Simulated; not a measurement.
# GaMn3N, r2SCAN0: a self-consistent calculation at fixed positions

Program: an electronic-structure code (development build), plane waves with its own PAW datasets. The cell is strained, with displaced atoms. It was generated, and needn't be a real material.

## Input

Lengths are in Å, energies in eV and positions fractional. Keys for the starting density, mixing and convergence are left out.

```yaml
crystal:
  lattice:
    - [3.889762, 0.018484, 0.011487]
    - [0.018484, 3.888311, 0.013146]
    - [0.011487, 0.013146, 3.879607]
  atoms:
    - { symbol: Ga, position: [0.991185, 0.995961, 0.993652] }
    - { symbol: Mn, position: [0.996009, 0.493359, 0.491187], spin: 4.5 }
    - { symbol: Mn, position: [0.47926, 0.987105, 0.508027], spin: 4.5 }
    - { symbol: Mn, position: [0.506595, 0.481276, 0.006268], spin: 4.5 }
    - { symbol: "N", position: [0.491242, 0.494377, 0.505085] }
kpoints:
  mp_grid: { grid: [5, 5, 5], shift: [0, 0, 0] }
magnetization:
  spin_polarized: true
scf:
  occupations: { method: fermi_dirac }
hamiltonian:
  pseudopotentials: { kind: paw }
  xc: r2scan0
basis:
  ecutwfc: 500
```

## Result

- Free energy: -15882.5698 eV per cell, -3176.5140 eV per atom (its zero depends on the PAW datasets)
- Energy extrapolated to zero smearing: -15882.5618 eV per cell
- Valence electrons: 63
- k-points at the start of the run: 63
- Spin: collinear
- Total spin moment of the cell: about 3.9 μB

Electrons near each atom are the smooth valence density's integral over a sphere (radii in Å: Ga 1.40, Mn 1.40, N 1.02). The spheres may overlap, only waves up to 11 Å⁻¹ are summed, and the values aren't ionic charges. The spin moments are the program's own, from other spheres that don't overlap.

| Atom | Electrons | Spin moment, μB |
|---|---|---|
| Ga 1 | 12.39 | -0.09 |
| Mn 2 | 14.94 | -3.43 |
| Mn 3 | 14.91 | 3.45 |
| Mn 4 | 14.91 | 3.47 |
| N 5 | 5.35 | -0.04 |

Long-wave Fourier components of the smooth valence density, as the integral over the cell of the density times exp(-iG·r), in electrons:

| h k l | d, Å | Re | Im |
|---|---|---|---|
| 1 0 0 | 3.890 | -5.29 | -0.40 |
| 0 1 0 | 3.888 | -5.42 | -0.80 |
| 0 0 1 | 3.880 | -5.45 | 0.01 |
| 1 1 0 | 2.763 | 2.23 | -0.99 |
| 0 1 1 | 2.756 | 1.99 | 0.46 |
| 1 0 1 | 2.755 | 2.05 | 1.69 |
| 1 0 -1 | 2.739 | 1.87 | 2.50 |
| 0 1 -1 | 2.737 | 2.21 | -2.88 |
| 1 -1 0 | 2.737 | 1.92 | -1.54 |
| 1 1 1 | 2.260 | 30.0 | 3.45 |
| 1 1 -1 | 2.241 | 29.7 | 3.22 |
| 1 -1 -1 | 2.237 | 29.9 | -0.98 |
| 1 -1 1 | 2.236 | 29.8 | -0.78 |
| 2 0 0 | 1.945 | 30.4 | 2.62 |

This state isn't known to be the ground state.
